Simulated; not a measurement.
# Mg4Li4N4, r2SCAN: a self-consistent calculation at fixed positions

Program: an electronic-structure code (development build), plane waves with its own PAW datasets. The cell is a slab in vacuum. It was generated, and needn't be a real material.

## Input

Lengths are in Å, energies in eV and positions fractional. Keys for the starting density, mixing and convergence are left out.

```yaml
crystal:
  lattice:
    - [7.116753, 0.0, 0.0]
    - [-0.04973, -4.919869, 0.0]
    - [0.0, 0.0, 18.86593107]
  atoms:
    - { symbol: Mg, position: [0.137368, 0.021275, 0.4505476] }
    - { symbol: Mg, position: [0.333816, 0.552565, 0.54510331] }
    - { symbol: Mg, position: [0.658365, 0.481032, 0.45577957] }
    - { symbol: Mg, position: [0.855947, 0.00015, 0.5488591] }
    - { symbol: Li, position: [0.099422, 0.555063, 0.45709095] }
    - { symbol: Li, position: [0.392608, 0.01457, 0.5494524] }
    - { symbol: Li, position: [0.60853, 0.96124, 0.45603326] }
    - { symbol: Li, position: [0.907097, 0.470017, 0.54722635] }
    - { symbol: "N", position: [0.357473, 0.265025, 0.45583961] }
    - { symbol: "N", position: [0.099548, 0.751704, 0.54281546] }
    - { symbol: "N", position: [0.868848, 0.24403, 0.4555306] }
    - { symbol: "N", position: [0.607542, 0.734265, 0.54633994] }
kpoints:
  mp_grid: { grid: [3, 4, 1], shift: [0.0, 0.5, 0.0] }
magnetization:
  spin_polarized: false
scf:
  occupations: { method: gaussian, width: 0.0192 }
  lower_state_search: "off"
hamiltonian:
  pseudopotentials: { kind: paw }
  xc: r2scan
efield:
  axis: 3
  dipole_correction: true
basis:
  ecutwfc: 500
```

## Result

- Free energy: -10066.4196 eV per cell, -838.8683 eV per atom (its zero depends on the PAW datasets)
- Energy extrapolated to zero smearing: -10066.4196 eV per cell
- Valence electrons: 72
- k-points at the start of the run: 6
- Spin: not polarised

Electrons near each atom are the smooth valence density's integral over a sphere (radii in Å: Mg 1.40, Li 1.40, N 1.02). The spheres may overlap, only waves up to 11 Å⁻¹ are summed, and the values aren't ionic charges.

| Atom | Electrons |
|---|---|
| Mg 1 | 9.37 |
| Mg 2 | 9.47 |
| Mg 3 | 9.42 |
| Mg 4 | 9.25 |
| Li 5 | 3.38 |
| Li 6 | 3.06 |
| Li 7 | 3.07 |
| Li 8 | 3.33 |
| N 9 | 4.72 |
| N 10 | 4.86 |
| N 11 | 4.81 |
| N 12 | 4.75 |

Long-wave Fourier components of the smooth valence density, as its integral over the cell times exp(-iG·r), in electrons:

| h k l | d, Å | Re | Im |
|---|---|---|---|
| 0 0 1 | 18.866 | -68.2 | 0.20 |
| 0 0 2 | 9.433 | 57.7 | -0.34 |
| 1 0 0 | 7.116 | 2.58 | -0.11 |
| 1 0 1 | 6.658 | -2.49 | -0.05 |
| 1 0 -1 | 6.658 | -2.34 | 0.26 |
| 0 0 3 | 6.289 | -42.5 | 0.39 |
| 1 0 2 | 5.681 | 2.00 | 0.17 |
| 1 0 -2 | 5.681 | 1.88 | -0.35 |
| 0 1 0 | 4.920 | -0.18 | 1.28 |
| 0 1 1 | 4.761 | -6.00 | -1.20 |
| 0 1 -1 | 4.761 | 6.62 | -1.25 |
| 0 0 4 | 4.716 | 25.0 | -0.33 |
| 1 0 3 | 4.712 | -1.11 | -0.22 |
| 1 0 -3 | 4.712 | -1.35 | 0.34 |

This state isn't known to be the ground state.
